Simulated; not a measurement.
# Sb4Yb4Pd4, PBE: a self-consistent calculation at fixed positions

Program: an electronic-structure code (development build), plane waves with its own PAW datasets. The cell is a slab in vacuum. It was generated, and needn't be a real material.

## Input

Lengths are in Å, energies in eV and positions fractional. Keys for the starting density, mixing and convergence are left out.

```yaml
crystal:
  lattice:
    - [7.184214, 0.0, 0.0]
    - [-0.178137, -7.857106, 0.0]
    - [0.0, 0.0, 17.413031]
  atoms:
    - { symbol: Sb, position: [0.311908, 0.412519, 0.18895] }
    - { symbol: Sb, position: [0.140307, 0.915317, 0.075883] }
    - { symbol: Sb, position: [0.828991, 0.086647, 0.186436] }
    - { symbol: Sb, position: [0.678802, 0.61951, 0.063347] }
    - { symbol: Yb, position: [0.023189, 0.742576, 0.194704] }
    - { symbol: Yb, position: [0.474992, 0.193373, 0.068595] }
    - { symbol: Yb, position: [0.535734, 0.762303, 0.191467] }
    - { symbol: Yb, position: [0.004089, 0.286875, 0.056075] }
    - { symbol: Pd, position: [0.17554, 0.073894, 0.184821] }
    - { symbol: Pd, position: [0.339158, 0.61009, 0.03882] }
    - { symbol: Pd, position: [0.685545, 0.426198, 0.175605] }
    - { symbol: Pd, position: [0.811279, 0.935864, 0.07951] }
kpoints:
  mp_grid: { grid: [3, 3, 1], shift: [0.5, 0.5, 0.0] }
magnetization:
  spin_polarized: false
scf:
  occupations: { method: fermi_dirac }
  lower_state_search: "off"
hamiltonian:
  pseudopotentials: { kind: paw }
  xc: pbe
basis:
  ecutwfc: 420
```

## Result

- Free energy: -109009.0260 eV per cell, -9084.0855 eV per atom (its zero depends on the PAW datasets)
- Energy extrapolated to zero smearing: -109008.8216 eV per cell
- Valence electrons: 228
- k-points at the start of the run: 5
- Spin: not polarised

Electrons near each atom are the smooth valence density's integral over a sphere (radii in Å: Sb 1.40, Yb 1.40, Pd 1.40). The spheres may overlap, only waves up to 11 Å⁻¹ are summed, and the values aren't ionic charges.

| Atom | Electrons |
|---|---|
| Sb 1 | 13.16 |
| Sb 2 | 13.67 |
| Sb 3 | 13.58 |
| Sb 4 | 13.39 |
| Yb 5 | 22.20 |
| Yb 6 | 22.03 |
| Yb 7 | 22.13 |
| Yb 8 | 22.02 |
| Pd 9 | 17.67 |
| Pd 10 | 17.22 |
| Pd 11 | 17.39 |
| Pd 12 | 17.87 |

Long-wave Fourier components of the smooth valence density, as its integral over the cell times exp(-iG·r), in electrons:

| h k l | d, Å | Re | Im |
|---|---|---|---|
| 0 0 1 | 17.413 | 146 | -147 |
| 0 0 2 | 8.707 | -1.66 | -151 |
| 0 1 0 | 7.857 | 7.63 | 6.23 |
| 1 0 0 | 7.182 | 2.95 | 0.56 |
| 0 1 1 | 7.162 | 14.9 | -12.4 |
| 0 1 -1 | 7.162 | -6.75 | 3.85 |
| 1 0 1 | 6.640 | 3.49 | -3.93 |
| 1 0 -1 | 6.640 | -2.85 | 3.35 |
| 0 1 2 | 5.833 | -2.91 | -30.4 |
| 0 1 -2 | 5.833 | -4.05 | -8.46 |
| 0 0 3 | 5.804 | -56.1 | -52.0 |
| 1 0 2 | 5.540 | 2.15 | -5.93 |
| 1 0 -2 | 5.540 | -9.31 | -1.30 |
| 1 -1 0 | 5.362 | 34.5 | 4.65 |

This state isn't known to be the ground state.
